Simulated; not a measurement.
# PbTiO3, PBE: a self-consistent calculation at fixed positions

Program: an electronic-structure code (development build), plane waves with its own PAW datasets. The cell is a slab in vacuum. It was generated, and needn't be a real material.

## Input

Lengths are in Å, energies in eV and positions fractional. Keys for the starting density, mixing and convergence are left out.

```yaml
crystal:
  lattice:
    - [3.725286, 0.0, 0.0]
    - [0.205787, -3.759046, 0.0]
    - [0.0, 0.0, 15.567711]
  atoms:
    - { symbol: Pb, position: [0.979524, 0.98992, 0.178258] }
    - { symbol: Ti, position: [0.503074, 0.500059, 0.060368] }
    - { symbol: O, position: [0.501248, 0.507519, 0.212365] }
    - { symbol: O, position: [0.005509, 0.486809, 0.077608] }
    - { symbol: O, position: [0.520048, 0.995842, 0.078894] }
kpoints:
  mp_grid: { grid: [5, 5, 1], shift: [0.5, 0.5, 0.0] }
magnetization:
  spin_polarized: false
scf:
  occupations: { method: methfessel_paxton, width: 0.2396 }
hamiltonian:
  pseudopotentials: { kind: paw }
  xc: pbe
basis:
  ecutwfc: 420
```

## Result

- Free energy: -16109.1111 eV per cell, -3221.8222 eV per atom (its zero depends on the PAW datasets)
- Energy extrapolated to zero smearing: -16109.1162 eV per cell
- Valence electrons: 44
- k-points at the start of the run: 13
- Spin: not polarised

Electrons near each atom are the smooth valence density's integral over a sphere (radii in Å: Pb 1.40, Ti 1.40, O 0.95). The spheres may overlap, only waves up to 11 Å⁻¹ are summed, and the values aren't ionic charges.

| Atom | Electrons |
|---|---|
| Pb 1 | 11.92 |
| Ti 2 | 11.88 |
| O 3 | 5.45 |
| O 4 | 5.77 |
| O 5 | 5.77 |

Long-wave Fourier components of the smooth valence density, as its integral over the cell times exp(-iG·r), in electrons:

| h k l | d, Å | Re | Im |
|---|---|---|---|
| 0 0 1 | 15.568 | 28.6 | -28.1 |
| 0 0 2 | 7.784 | 1.28 | -29.6 |
| 0 0 3 | 5.189 | -9.19 | -13.3 |
| 0 0 4 | 3.892 | -2.60 | -4.83 |
| 0 1 0 | 3.759 | -4.29 | 0.52 |
| 1 0 0 | 3.720 | -4.32 | 1.79 |
| 0 1 1 | 3.654 | -4.24 | 0.00 |
| 0 1 -1 | 3.654 | -5.43 | 0.10 |
| 1 0 1 | 3.618 | -3.47 | 1.12 |
| 1 0 -1 | 3.618 | -6.08 | 0.96 |
| 0 1 2 | 3.385 | -6.20 | 0.34 |
| 0 1 -2 | 3.385 | -6.79 | -1.70 |
| 1 0 2 | 3.356 | -4.96 | 0.81 |
| 1 0 -2 | 3.356 | -7.58 | -1.47 |

This state isn't known to be the ground state.
